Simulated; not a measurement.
# Fe2O2Cl2, a composed functional: a self-consistent calculation at fixed positions

Program: an electronic-structure code (development build), plane waves with its own PAW datasets. The cell is a crystal's, with a point defect. It was generated, and needn't be a real material.

## Input

Lengths are in Å, energies in eV and positions fractional. Keys for the starting density, mixing and convergence are left out.

```yaml
crystal:
  lattice:
    - [3.846674, 0.132937, -0.008568]
    - [0.116985, 3.283726, -0.071911]
    - [-0.017479, -0.166703, 7.285304]
  atoms:
    - { symbol: Fe, position: [0.011213, 0.505667, 0.09714], spin: 4.0 }
    - { symbol: Fe, position: [0.497257, 0.991173, 0.910799], spin: 4.0 }
    - { symbol: O, position: [0.995659, 0.005544, 0.917596] }
    - { symbol: Cl, position: [0.491745, 0.501324, 0.087493] }
    - { symbol: O, position: [0.005035, 0.007203, 0.303801] }
    - { symbol: Cl, position: [0.497234, 0.503414, 0.693788] }
kpoints:
  mp_grid: { grid: [5, 6, 3], shift: [0, 0, 0] }
magnetization:
  spin_polarized: true
scf:
  occupations: { method: gaussian, width: 0.0742 }
hamiltonian:
  pseudopotentials: { kind: paw }
  xc: { exchange: pbesol, correlation: pbesol, exx: { coeff: 0.2 } }
basis:
  ecutwfc: 420
```

## Result

- Free energy: -12160.6810 eV per cell, -2026.7802 eV per atom (its zero depends on the PAW datasets)
- Energy extrapolated to zero smearing: -12160.6808 eV per cell
- Valence electrons: 58
- k-points at the start of the run: 46
- Spin: collinear
- Total spin moment of the cell: about 1.2 μB

Electrons near each atom are the smooth valence density's integral over a sphere (radii in Å: Fe 1.40, O 0.95, Cl 1.28). The spheres may overlap, only waves up to 11 Å⁻¹ are summed, and the values aren't ionic charges. The spin moments are the program's own, from other spheres that don't overlap.

| Atom | Electrons | Spin moment, μB |
|---|---|---|
| Fe 1 | 16.71 | 2.79 |
| Fe 2 | 16.69 | -2.72 |
| O 3 | 5.73 | -0.03 |
| Cl 4 | 7.27 | 0.07 |
| O 5 | 5.32 | 0.99 |
| Cl 6 | 6.28 | -0.03 |

Long-wave Fourier components of the smooth valence density, as the integral over the cell of the density times exp(-iG·r), in electrons:

| h k l | d, Å | Re | Im |
|---|---|---|---|
| 0 0 1 | 7.280 | 30.8 | -0.50 |
| 1 0 0 | 3.840 | 1.04 | -1.46 |
| 0 0 2 | 3.640 | 7.08 | 0.11 |
| 1 0 -1 | 3.399 | 0.73 | 16.2 |
| 1 0 1 | 3.393 | -0.54 | -18.0 |
| 0 1 0 | 3.275 | 1.42 | 0.83 |
| 0 1 -1 | 3.038 | 1.20 | -8.35 |
| 0 1 1 | 2.938 | 0.68 | 9.79 |
| 1 0 -2 | 2.645 | -0.44 | 8.81 |
| 1 0 2 | 2.639 | -1.91 | -9.25 |
| 1 1 0 | 2.583 | -7.21 | 0.13 |
| 0 1 -2 | 2.490 | 0.67 | -27.6 |
| 1 1 -1 | 2.463 | -14.0 | 0.59 |
| 0 0 3 | 2.427 | 1.40 | 2.04 |

This state isn't known to be the ground state. A hybrid can settle in a wrong state on a partly filled d or f shell, so these values are doubtful.
